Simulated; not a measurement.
# Na2Be2S2, r2SCAN: a self-consistent calculation at fixed positions

Program: an electronic-structure code (development build), plane waves with its own PAW datasets. The cell is a known structure type with other elements put in, at an estimated volume. It was generated, and needn't be a real material.

## Input

Lengths are in Å, energies in eV and positions fractional. Keys for the starting density, mixing and convergence are left out.

```yaml
crystal:
  lattice:
    - [3.871062, 0.0, 0.0]
    - [-1.935531, 3.352441, 0.0]
    - [0.0, 0.0, 9.067609]
  atoms:
    - { symbol: Na, position: [0.0, 0.0, 0.0] }
    - { symbol: Na, position: [0.0, 0.0, 0.5] }
    - { symbol: Be, position: [0.3333, 0.6667, 0.75] }
    - { symbol: Be, position: [0.6666, 0.3333, 0.25] }
    - { symbol: S, position: [0.3333, 0.6667, 0.25] }
    - { symbol: S, position: [0.6666, 0.3333, 0.75] }
kpoints:
  mp_grid: { grid: [5, 5, 2], shift: [0.0, 0.0, 0.5] }
magnetization:
  spin_polarized: false
scf:
  occupations: { method: fermi_dirac }
  lower_state_search: "off"
hamiltonian:
  pseudopotentials: { kind: paw }
  xc: r2scan
basis:
  ecutwfc: 500
```

## Result

- Free energy: -4977.6925 eV per cell, -829.6154 eV per atom (its zero depends on the PAW datasets)
- Energy extrapolated to zero smearing: -4977.6432 eV per cell
- Valence electrons: 34
- k-points at the start of the run: 9
- Spin: not polarised

Electrons near each atom are the smooth valence density's integral over a sphere (radii in Å: Na 1.40, Be 1.31, S 1.32). The spheres may overlap, only waves up to 11 Å⁻¹ are summed, and the values aren't ionic charges.

| Atom | Electrons |
|---|---|
| Na 1 | 8.23 |
| Na 2 | 8.23 |
| Be 3 | 1.73 |
| Be 4 | 1.73 |
| S 5 | 5.33 |
| S 6 | 5.33 |

Long-wave Fourier components of the smooth valence density, as its integral over the cell times exp(-iG·r), in electrons:

| h k l | d, Å | Re | Im |
|---|---|---|---|
| 0 0 2 | 4.534 | 4.81 | 0.00 |
| 0 1 0 | 3.352 | 9.97 | 0.00 |
| 1 0 0 | 3.352 | 9.97 | 0.00 |
| 1 -1 0 | 3.352 | 9.97 | 0.00 |
| 0 1 1 | 3.144 | 3.96 | 0.00 |
| 0 1 -1 | 3.144 | -3.96 | 0.00 |
| 1 0 1 | 3.144 | -3.96 | 0.00 |
| 1 0 -1 | 3.144 | 3.96 | 0.00 |
| 1 -1 1 | 3.144 | 3.96 | 0.00 |
| 1 -1 -1 | 3.144 | -3.96 | 0.00 |
| 0 1 2 | 2.696 | 15.2 | 0.00 |
| 0 1 -2 | 2.696 | 15.2 | 0.00 |
| 1 0 2 | 2.696 | 15.2 | 0.00 |
| 1 0 -2 | 2.696 | 15.2 | 0.00 |

This state isn't known to be the ground state.
